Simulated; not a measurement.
# Nb4Cr4N4, PBE: a self-consistent calculation at fixed positions

Program: an electronic-structure code (development build), plane waves with its own PAW datasets. The cell is strained, with displaced atoms. It was generated, and needn't be a real material.

## Input

Lengths are in Å, energies in eV and positions fractional. Keys for the starting density, mixing and convergence are left out.

```yaml
crystal:
  lattice:
    - [4.316772, 0.018016, -0.008467]
    - [0.018016, 4.311768, 0.001992]
    - [-0.014551, 0.003424, 7.406941]
  atoms:
    - { symbol: Nb, position: [0.005525, 0.546568, 0.664804] }
    - { symbol: Nb, position: [0.527747, 0.026456, 0.691458] }
    - { symbol: Nb, position: [0.029954, 0.019571, 0.321663] }
    - { symbol: Nb, position: [0.50281, 0.514093, 0.314337] }
    - { symbol: Cr, position: [0.044916, 0.983852, 0.937094] }
    - { symbol: Cr, position: [0.498598, 0.51478, 0.922955] }
    - { symbol: Cr, position: [0.996796, 0.494577, 0.079308] }
    - { symbol: Cr, position: [0.501466, 0.998499, 0.088011] }
    - { symbol: "N", position: [0.987994, 0.992139, 0.616247] }
    - { symbol: "N", position: [0.487557, 0.475899, 0.62797] }
    - { symbol: "N", position: [0.016519, 0.460962, 0.377914] }
    - { symbol: "N", position: [0.503137, 0.983016, 0.377295] }
kpoints:
  mp_grid: { grid: [4, 4, 3], shift: [0.0, 0.0, 0.5] }
magnetization:
  spin_polarized: false
scf:
  occupations: { method: methfessel_paxton, width: 0.0273 }
  lower_state_search: "off"
hamiltonian:
  pseudopotentials: { kind: paw }
  xc: pbe
basis:
  ecutwfc: 420
```

## Result

- Free energy: -33262.6603 eV per cell, -2771.8884 eV per atom (its zero depends on the PAW datasets)
- Energy extrapolated to zero smearing: -33262.6602 eV per cell
- Valence electrons: 128
- k-points at the start of the run: 26
- Spin: not polarised

Electrons near each atom are the smooth valence density's integral over a sphere (radii in Å: Nb 1.40, Cr 1.40, N 1.02). The spheres may overlap, only waves up to 11 Å⁻¹ are summed, and the values aren't ionic charges.

| Atom | Electrons |
|---|---|
| Nb 1 | 11.80 |
| Nb 2 | 11.73 |
| Nb 3 | 11.88 |
| Nb 4 | 11.69 |
| Cr 5 | 13.83 |
| Cr 6 | 13.82 |
| Cr 7 | 13.86 |
| Cr 8 | 13.96 |
| N 9 | 5.09 |
| N 10 | 5.04 |
| N 11 | 5.10 |
| N 12 | 5.03 |

Long-wave Fourier components of the smooth valence density, as the integral over the cell of the density times exp(-iG·r), in electrons:

| h k l | d, Å | Re | Im |
|---|---|---|---|
| 0 0 1 | 7.407 | 13.1 | -2.32 |
| 1 0 0 | 4.317 | -0.53 | -3.60 |
| 0 1 0 | 4.312 | 0.39 | 1.77 |
| 1 0 -1 | 3.736 | -0.22 | -1.20 |
| 0 1 1 | 3.728 | -1.51 | 1.09 |
| 0 1 -1 | 3.725 | 2.70 | 2.38 |
| 1 0 1 | 3.723 | -2.73 | -2.99 |
| 0 0 2 | 3.703 | 3.72 | -2.46 |
| 1 1 0 | 3.063 | 0.15 | -0.94 |
| 1 -1 0 | 3.038 | -0.32 | -2.50 |
| 1 1 -1 | 2.833 | 7.48 | -7.09 |
| 1 1 1 | 2.829 | -6.09 | -0.14 |
| 1 0 -2 | 2.816 | 0.69 | 0.15 |
| 1 -1 -1 | 2.814 | -3.55 | -4.80 |

This state isn't known to be the ground state. Spin polarisation was switched off, and a magnetic state may lie much lower.
